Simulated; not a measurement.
# PrCuEu3, BLYP: a self-consistent calculation at fixed positions

Program: an electronic-structure code (development build), plane waves with its own PAW datasets. The cell is a known structure type with other elements put in, at an estimated volume. It was generated, and needn't be a real material.

## Input

Lengths are in Å, energies in eV and positions fractional. Keys for the starting density, mixing and convergence are left out.

```yaml
crystal:
  lattice:
    - [0.0, 4.870298, 0.0]
    - [4.870298, 0.0, 0.0]
    - [2.435149, 2.435149, -6.068201]
  atoms:
    - { symbol: Pr, position: [0.1486, 0.1486, 0.7028] }
    - { symbol: Cu, position: [0.51808, 0.51808, 0.96384] }
    - { symbol: Eu, position: [0.89842, 0.39842, 0.20316] }
    - { symbol: Eu, position: [0.39842, 0.89842, 0.20316] }
    - { symbol: Eu, position: [0.7444, 0.7444, 0.5112] }
kpoints:
  mp_grid: { grid: [4, 4, 3], shift: [0.5, 0.5, 0.0] }
magnetization:
  spin_polarized: false
scf:
  occupations: { method: fermi_dirac }
  lower_state_search: "off"
hamiltonian:
  pseudopotentials: { kind: paw }
  xc: blyp
basis:
  ecutwfc: 420
```

## Result

- Free energy: -39930.1978 eV per cell, -7986.0396 eV per atom (its zero depends on the PAW datasets)
- Energy extrapolated to zero smearing: -39929.1471 eV per cell
- Valence electrons: 83
- k-points at the start of the run: 16
- Spin: not polarised

Electrons near each atom are the smooth valence density's integral over a sphere (radii in Å: Pr 1.40, Cu 1.40, Eu 1.40). The spheres may overlap, only waves up to 11 Å⁻¹ are summed, and the values aren't ionic charges.

| Atom | Electrons |
|---|---|
| Pr 1 | 10.41 |
| Cu 2 | 18.54 |
| Eu 3 | 14.91 |
| Eu 4 | 14.91 |
| Eu 5 | 15.04 |

Long-wave Fourier components of the smooth valence density, as its integral over the cell times exp(-iG·r), in electrons:

| h k l | d, Å | Re | Im |
|---|---|---|---|
| 0 0 1 | 6.068 | 8.18 | -12.8 |
| 0 1 0 | 4.520 | -12.0 | 7.77 |
| 0 1 1 | 4.520 | -12.0 | -7.77 |
| 1 0 0 | 4.520 | -12.0 | 7.77 |
| 1 0 1 | 4.520 | -12.0 | -7.77 |
| 1 1 1 | 3.444 | 11.4 | 0.00 |
| 1 -1 0 | 3.444 | 11.4 | 0.00 |
| 0 1 2 | 3.112 | -18.5 | 6.83 |
| 0 1 -1 | 3.112 | -18.5 | -6.83 |
| 1 0 2 | 3.112 | -18.5 | 6.83 |
| 1 0 -1 | 3.112 | -18.5 | -6.83 |
| 0 0 2 | 3.034 | 1.92 | -8.78 |
| 1 1 0 | 2.995 | -2.52 | -27.6 |
| 1 1 2 | 2.995 | -2.52 | 27.6 |

A later search on this cell and these settings reached a state 13 meV per atom lower, so the state above isn't the ground state.
